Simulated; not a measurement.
# SrPtZr2F11, PBE: a self-consistent calculation at fixed positions

Program: an electronic-structure code (development build), plane waves with its own PAW datasets. The cell is a known structure type with other elements put in, at an estimated volume. It was generated, and needn't be a real material.

## Input

Lengths are in Å, energies in eV and positions fractional. Keys for the starting density, mixing and convergence are left out.

```yaml
crystal:
  lattice:
    - [4.651931, 3.449416, 0.0]
    - [4.651931, -3.449416, 0.0]
    - [3.522693, 0.0, -7.146456]
  atoms:
    - { symbol: Sr, position: [0.0, 0.0, 0.0] }
    - { symbol: Pt, position: [0.0, 0.0, 0.5] }
    - { symbol: Zr, position: [0.50626, 0.50626, 0.76292] }
    - { symbol: Zr, position: [0.49374, 0.49374, 0.23708] }
    - { symbol: F, position: [0.5, 0.5, 0.5] }
    - { symbol: F, position: [0.3281, 0.6719, 0.0] }
    - { symbol: F, position: [0.6719, 0.3281, 0.0] }
    - { symbol: F, position: [0.2454, 0.2454, 0.351] }
    - { symbol: F, position: [0.7546, 0.7546, 0.649] }
    - { symbol: F, position: [0.2671, 0.2671, 0.8907] }
    - { symbol: F, position: [0.7329, 0.7329, 0.1093] }
    - { symbol: F, position: [0.2215, 0.8121, 0.6846] }
    - { symbol: F, position: [0.1879, 0.7785, 0.3154] }
    - { symbol: F, position: [0.7785, 0.1879, 0.3154] }
    - { symbol: F, position: [0.8121, 0.2215, 0.6846] }
kpoints:
  mp_grid: { grid: [4, 4, 3], shift: [0.5, 0.5, 0.0] }
magnetization:
  spin_polarized: false
scf:
  occupations: { method: gaussian, width: 0.04 }
  lower_state_search: "off"
hamiltonian:
  pseudopotentials: { kind: paw }
  xc: pbe
basis:
  ecutwfc: 420
```

## Result

- Free energy: -33340.5740 eV per cell, -2222.7049 eV per atom (its zero depends on the PAW datasets)
- Energy extrapolated to zero smearing: -33340.5702 eV per cell
- Valence electrons: 129
- k-points at the start of the run: 16
- Spin: not polarised

Electrons near each atom are the smooth valence density's integral over a sphere (radii in Å: Sr 1.40, Pt 1.40, Zr 1.40, F 0.96). The spheres may overlap, only waves up to 11 Å⁻¹ are summed, and the values aren't ionic charges.

| Atom | Electrons |
|---|---|
| Sr 1 | 8.18 |
| Pt 2 | 17.16 |
| Zr 3 | 10.21 |
| Zr 4 | 10.21 |
| F 5 | 6.75 |
| F 6 | 6.78 |
| F 7 | 6.78 |
| F 8 | 6.74 |
| F 9 | 6.74 |
| F 10 | 6.77 |
| F 11 | 6.77 |
| F 12 | 6.74 |
| F 13 | 6.74 |
| F 14 | 6.74 |
| F 15 | 6.74 |

Long-wave Fourier components of the smooth valence density, as its integral over the cell times exp(-iG·r), in electrons:

| h k l | d, Å | Re | Im |
|---|---|---|---|
| 0 0 1 | 7.146 | -8.03 | 0.00 |
| 0 1 0 | 5.317 | -1.89 | 0.00 |
| 1 0 0 | 5.317 | -1.89 | 0.00 |
| 0 1 1 | 4.992 | -15.1 | 0.00 |
| 1 0 1 | 4.992 | -15.1 | 0.00 |
| 1 1 1 | 4.595 | -7.98 | 0.00 |
| 1 1 0 | 4.173 | 53.7 | 0.00 |
| 0 1 -1 | 3.786 | -9.70 | 0.00 |
| 1 0 -1 | 3.786 | -9.70 | 0.00 |
| 1 1 2 | 3.617 | 2.43 | 0.00 |
| 0 0 2 | 3.573 | 4.86 | 0.00 |
| 0 1 2 | 3.450 | 36.6 | 0.00 |
| 1 0 2 | 3.450 | 36.6 | 0.00 |
| 1 -1 0 | 3.449 | 33.8 | 0.00 |

This state isn't known to be the ground state.
